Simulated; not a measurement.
# Pb2Li4Nd4, a composed functional: a self-consistent calculation at fixed positions

Program: an electronic-structure code (development build), plane waves with its own PAW datasets. The cell is a slab in vacuum. It was generated, and needn't be a real material.

## Input

Lengths are in Å, energies in eV and positions fractional. Keys for the starting density, mixing and convergence are left out.

```yaml
crystal:
  lattice:
    - [8.674177, 0.0, 0.0]
    - [0.002617, 7.799737, 0.0]
    - [0.0, 0.0, 12.241416]
  atoms:
    - { symbol: Pb, position: [0.005025, 0.978177, 0.017129] }
    - { symbol: Pb, position: [0.60222, 0.517253, 0.137393] }
    - { symbol: Li, position: [0.304473, 0.363792, 0.272303] }
    - { symbol: Li, position: [0.729455, 0.128301, 0.113365] }
    - { symbol: Li, position: [0.865269, 0.597017, 0.057127] }
    - { symbol: Li, position: [0.5119, 0.882741, 0.193053] }
    - { symbol: Nd, position: [0.36954, 0.178409, 0.058987] }
    - { symbol: Nd, position: [0.013831, 0.328401, 0.227582] }
    - { symbol: Nd, position: [0.862359, 0.826916, 0.251925] }
    - { symbol: Nd, position: [0.248195, 0.70142, 0.100749] }
kpoints:
  mp_grid: { grid: [2, 3, 1], shift: [0.5, 0.5, 0.0] }
magnetization:
  spin_polarized: false
scf:
  occupations: { method: fermi_dirac, width: 0.1049 }
  lower_state_search: standard
hamiltonian:
  pseudopotentials: { kind: paw }
  xc: { exchange: r2scan, correlation: pbe }
basis:
  ecutwfc: 500
```

## Result

- Free energy: -54017.2298 eV per cell, -5401.7230 eV per atom (its zero depends on the PAW datasets)
- Energy extrapolated to zero smearing: -54016.3632 eV per cell
- Valence electrons: 96
- k-points at the start of the run: 3
- Spin: not polarised

Electrons near each atom are the smooth valence density's integral over a sphere (radii in Å: Pb 1.40, Li 1.40, Nd 1.40). The spheres may overlap, only waves up to 11 Å⁻¹ are summed, and the values aren't ionic charges.

| Atom | Electrons |
|---|---|
| Pb 1 | 12.06 |
| Pb 2 | 12.07 |
| Li 3 | 2.57 |
| Li 4 | 2.56 |
| Li 5 | 2.63 |
| Li 6 | 2.58 |
| Nd 7 | 11.47 |
| Nd 8 | 11.50 |
| Nd 9 | 11.49 |
| Nd 10 | 11.47 |

Long-wave Fourier components of the smooth valence density, as its integral over the cell times exp(-iG·r), in electrons:

| h k l | d, Å | Re | Im |
|---|---|---|---|
| 0 0 1 | 12.241 | 52.4 | -59.1 |
| 1 0 0 | 8.674 | 12.5 | -3.50 |
| 0 1 0 | 7.800 | 1.40 | 3.26 |
| 1 0 1 | 7.077 | 4.32 | -16.0 |
| 1 0 -1 | 7.077 | -2.46 | -1.84 |
| 0 1 1 | 6.578 | 8.53 | 8.78 |
| 0 1 -1 | 6.578 | 2.51 | -6.64 |
| 0 0 2 | 6.121 | -3.08 | -41.3 |
| 1 1 0 | 5.801 | 6.24 | 2.82 |
| 1 -1 0 | 5.799 | 19.7 | -5.72 |
| 1 1 1 | 5.242 | 13.1 | 3.10 |
| 1 1 -1 | 5.242 | 12.5 | -2.34 |
| 1 -1 1 | 5.241 | 13.1 | -20.6 |
| 1 -1 -1 | 5.241 | 6.63 | -2.04 |

This state isn't known to be the ground state.
